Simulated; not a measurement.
# Ba3N8P2, PBEsol: a self-consistent calculation at fixed positions

Program: an electronic-structure code (development build), plane waves with its own PAW datasets. The cell is a known structure type with other elements put in, then strained and with its atoms displaced. It was generated, and needn't be a real material.

## Input

Lengths are in Å, energies in eV and positions fractional. Keys for the starting density, mixing and convergence are left out.

```yaml
crystal:
  lattice:
    - [2.148772, -5.499051, -0.101833]
    - [2.198108, -2.404998, -4.645036]
    - [5.760535, 5.405424, -0.038222]
  atoms:
    - { symbol: Ba, position: [0.415942, 0.79044, 0.622069] }
    - { symbol: Ba, position: [0.592797, 0.208955, 0.378313] }
    - { symbol: "N", position: [0.67157, 0.65274, 0.012669] }
    - { symbol: "N", position: [0.333158, 0.321988, 7.9e-05] }
    - { symbol: Ba, position: [0.986945, 0.996535, 0.988766] }
    - { symbol: "N", position: [0.033053, 0.255472, 0.326665] }
    - { symbol: "N", position: [0.016748, 0.729211, 0.291832] }
    - { symbol: "N", position: [0.536574, 0.73403, 0.298336] }
    - { symbol: "N", position: [0.984864, 0.752747, 0.68493] }
    - { symbol: "N", position: [0.40671, 0.300576, 0.676198] }
    - { symbol: "N", position: [0.986294, 0.2817, 0.685706] }
    - { symbol: P, position: [0.83895, 0.587207, 0.237891] }
    - { symbol: P, position: [0.187433, 0.410609, 0.769954] }
kpoints:
  mp_grid: { grid: [4, 4, 3], shift: [0.5, 0.0, 0.5] }
magnetization:
  spin_polarized: false
scf:
  occupations: { method: cold, width: 0.0202 }
  lower_state_search: "off"
hamiltonian:
  pseudopotentials: { kind: paw }
  xc: pbesol
basis:
  ecutwfc: 420
```

## Result

- Free energy: -22094.7041 eV per cell, -1699.5926 eV per atom (its zero depends on the PAW datasets)
- Energy extrapolated to zero smearing: -22094.7037 eV per cell
- Valence electrons: 80
- k-points at the start of the run: 24
- Spin: not polarised

Electrons near each atom are the smooth valence density's integral over a sphere (radii in Å: Ba 1.40, N 1.02, P 1.39). The spheres may overlap, only waves up to 11 Å⁻¹ are summed, and the values aren't ionic charges.

| Atom | Electrons |
|---|---|
| Ba 1 | 7.44 |
| Ba 2 | 7.44 |
| N 3 | 4.78 |
| N 4 | 4.77 |
| Ba 5 | 7.38 |
| N 6 | 4.92 |
| N 7 | 4.91 |
| N 8 | 4.66 |
| N 9 | 4.90 |
| N 10 | 4.92 |
| N 11 | 4.80 |
| P 12 | 8.10 |
| P 13 | 8.28 |

Long-wave Fourier components of the smooth valence density, as its integral over the cell times exp(-iG·r), in electrons:

| h k l | d, Å | Re | Im |
|---|---|---|---|
| 0 0 1 | 7.083 | -4.06 | -0.20 |
| 1 1 0 | 4.970 | -3.46 | 0.81 |
| 1 0 -1 | 4.834 | -5.21 | 0.39 |
| 0 1 0 | 4.577 | -3.63 | -0.03 |
| 1 1 -1 | 4.559 | 2.73 | 0.33 |
| 1 0 0 | 4.422 | 3.60 | -1.40 |
| 0 1 1 | 4.399 | 3.46 | 0.86 |
| 1 1 1 | 3.709 | -3.33 | 0.87 |
| 1 0 -2 | 3.668 | -2.92 | 0.44 |
| 0 0 2 | 3.542 | -8.26 | -1.17 |
| 0 1 -1 | 3.458 | -4.02 | 1.21 |
| 0 1 2 | 3.236 | 10.3 | -0.67 |
| 1 1 -2 | 3.234 | 7.94 | -1.46 |
| 1 0 1 | 3.173 | 9.27 | 1.57 |

This state isn't known to be the ground state.
